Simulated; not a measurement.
# SnRb2I6, PBE: a self-consistent calculation at fixed positions

Program: an electronic-structure code (development build), plane waves with its own PAW datasets. The cell is strained, with displaced atoms. It was generated, and needn't be a real material. It carries a charge of -1 e.

## Input

Lengths are in Å, energies in eV and positions fractional. Keys for the starting density, mixing and convergence are left out.

```yaml
crystal:
  lattice:
    - [0.068096, 6.330164, 5.938793]
    - [5.632496, 0.233262, 5.773627]
    - [5.731851, 6.264354, 0.133906]
  atoms:
    - { symbol: Sn, position: [0.959195, 0.995936, 0.007821] }
    - { symbol: Rb, position: [0.206301, 0.240431, 0.304057] }
    - { symbol: Rb, position: [0.729827, 0.740801, 0.760459] }
    - { symbol: I, position: [0.777387, 0.242173, 0.201391] }
    - { symbol: I, position: [0.252665, 0.741943, 0.227498] }
    - { symbol: I, position: [0.236142, 0.746751, 0.767814] }
    - { symbol: I, position: [0.766468, 0.235056, 0.767285] }
    - { symbol: I, position: [0.291478, 0.256202, 0.727108] }
    - { symbol: I, position: [0.789217, 0.75557, 0.241731] }
kpoints:
  mp_grid: { grid: [3, 3, 3], shift: [0.0, 0.0, 0.0] }
magnetization:
  spin_polarized: false
scf:
  occupations: { method: fermi_dirac, width: 0.0374 }
  lower_state_search: "off"
hamiltonian:
  pseudopotentials: { kind: paw }
  xc: pbe
total_charge: -1
basis:
  ecutwfc: 420
```

## Result

- Free energy: -57636.5133 eV per cell, -6404.0570 eV per atom (its zero depends on the PAW datasets)
- Energy extrapolated to zero smearing: -57636.5057 eV per cell
- Valence electrons: 135
- k-points at the start of the run: 14
- Spin: not polarised

Electrons near each atom are the smooth valence density's integral over a sphere (radii in Å: Sn 1.40, Rb 1.40, I 1.40). The spheres may overlap, only waves up to 11 Å⁻¹ are summed, and the values aren't ionic charges.

| Atom | Electrons |
|---|---|
| Sn 1 | 12.63 |
| Rb 2 | 7.44 |
| Rb 3 | 7.44 |
| I 4 | 15.25 |
| I 5 | 15.14 |
| I 6 | 15.17 |
| I 7 | 15.20 |
| I 8 | 15.12 |
| I 9 | 15.32 |

Long-wave Fourier components of the smooth valence density, as the integral over the cell of the density times exp(-iG·r), in electrons:

| h k l | d, Å | Re | Im |
|---|---|---|---|
| 1 1 1 | 6.923 | 21.2 | 2.75 |
| 1 0 0 | 6.822 | 17.9 | 2.71 |
| 0 0 1 | 6.732 | 18.8 | 0.50 |
| 0 1 0 | 6.581 | 13.1 | 0.35 |
| 1 0 1 | 6.173 | 27.2 | 0.75 |
| 1 1 0 | 5.784 | 28.1 | 8.18 |
| 0 1 1 | 5.646 | 27.9 | 2.34 |
| 2 1 1 | 4.330 | -2.66 | 21.1 |
| 1 1 2 | 4.227 | -2.16 | -7.86 |
| 0 1 -1 | 4.119 | -4.60 | 4.10 |
| 1 -1 0 | 4.108 | -4.41 | 3.73 |
| 1 0 -1 | 4.053 | -2.50 | 17.3 |
| 1 2 1 | 4.027 | -3.76 | 8.94 |
| 2 1 2 | 3.749 | 5.63 | 4.06 |

This state isn't known to be the ground state.
